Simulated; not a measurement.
# Si4Tb2, PBE: a self-consistent calculation at fixed positions

Program: an electronic-structure code (development build), plane waves with its own PAW datasets. The cell matches entry 4344492 of the Crystallography Open Database, at 1.041 times its volume per atom.

## Input

Lengths are in Å, energies in eV and positions fractional. Keys for the starting density, mixing and convergence are left out.

```yaml
crystal:
  lattice:
    - [1.945777, 3.3701871, 0.0]
    - [5.83733099, -3.3701871, 0.0]
    - [0.0, 0.0, 4.19558165]
  atoms:
    - { symbol: Si, position: [0.0, 0.3333, 0.5] }
    - { symbol: Si, position: [0.5, 0.8333, 0.5] }
    - { symbol: Si, position: [0.49995, 0.16665, 0.5] }
    - { symbol: Si, position: [0.99995, 0.66665, 0.5] }
    - { symbol: Tb, position: [0.0, 0.0, 0.0], spin: 6.0 }
    - { symbol: Tb, position: [0.5, 0.5, 0.0], spin: -6.0 }
kpoints:
  mp_grid: { grid: [5, 3, 4], shift: [0.5, 0.0, 0.5] }
magnetization:
  spin_polarized: true
scf:
  occupations: { method: fermi_dirac }
hamiltonian:
  pseudopotentials: { kind: paw }
  xc: pbe
basis:
  ecutwfc: 420
```

## Result

- Free energy: -22433.9427 eV per cell, -3738.9904 eV per atom (its zero depends on the PAW datasets)
- Energy extrapolated to zero smearing: -22433.7626 eV per cell
- Valence electrons: 54
- k-points at the start of the run: 30 (the crystal's symmetry wasn't imposed)
- Spin: collinear
- Total spin moment of the cell: about 0.0 μB

Electrons near each atom are the smooth valence density's integral over a sphere (radii in Å: Si 1.40, Tb 1.40). The spheres may overlap, only waves up to 11 Å⁻¹ are summed, and the values aren't ionic charges. The spin moments are the program's own, from other spheres that don't overlap.

| Atom | Electrons | Spin moment, μB |
|---|---|---|
| Si 1 | 3.84 | 0.01 |
| Si 2 | 3.84 | -0.01 |
| Si 3 | 3.84 | -0.01 |
| Si 4 | 3.84 | 0.01 |
| Tb 5 | 16.84 | 5.82 |
| Tb 6 | 16.84 | -5.82 |

Long-wave Fourier components of the smooth valence density, as its integral over the cell times exp(-iG·r), in electrons:

| h k l | d, Å | Re | Im |
|---|---|---|---|
| 0 0 1 | 4.196 | 20.1 | 0.00 |
| 1 -1 0 | 3.370 | 22.1 | 0.00 |
| 1 1 0 | 3.370 | 22.1 | 0.00 |
| 0 2 0 | 3.370 | 22.1 | 0.00 |
| 1 -1 1 | 2.627 | 21.9 | 0.00 |
| 1 -1 -1 | 2.627 | 21.9 | 0.00 |
| 1 1 1 | 2.627 | 21.9 | 0.00 |
| 1 1 -1 | 2.627 | 21.9 | 0.00 |
| 0 2 1 | 2.627 | 21.9 | 0.00 |
| 0 2 -1 | 2.627 | 21.9 | 0.00 |
| 0 0 2 | 2.098 | 16.6 | 0.00 |
| 2 0 0 | 1.946 | 14.6 | 0.00 |
| 1 -3 0 | 1.946 | 14.6 | 0.00 |
| 1 3 0 | 1.946 | 14.6 | 0.00 |

This state isn't known to be the ground state. An open f shell has many self-consistent states, and a run often ends in a higher one.
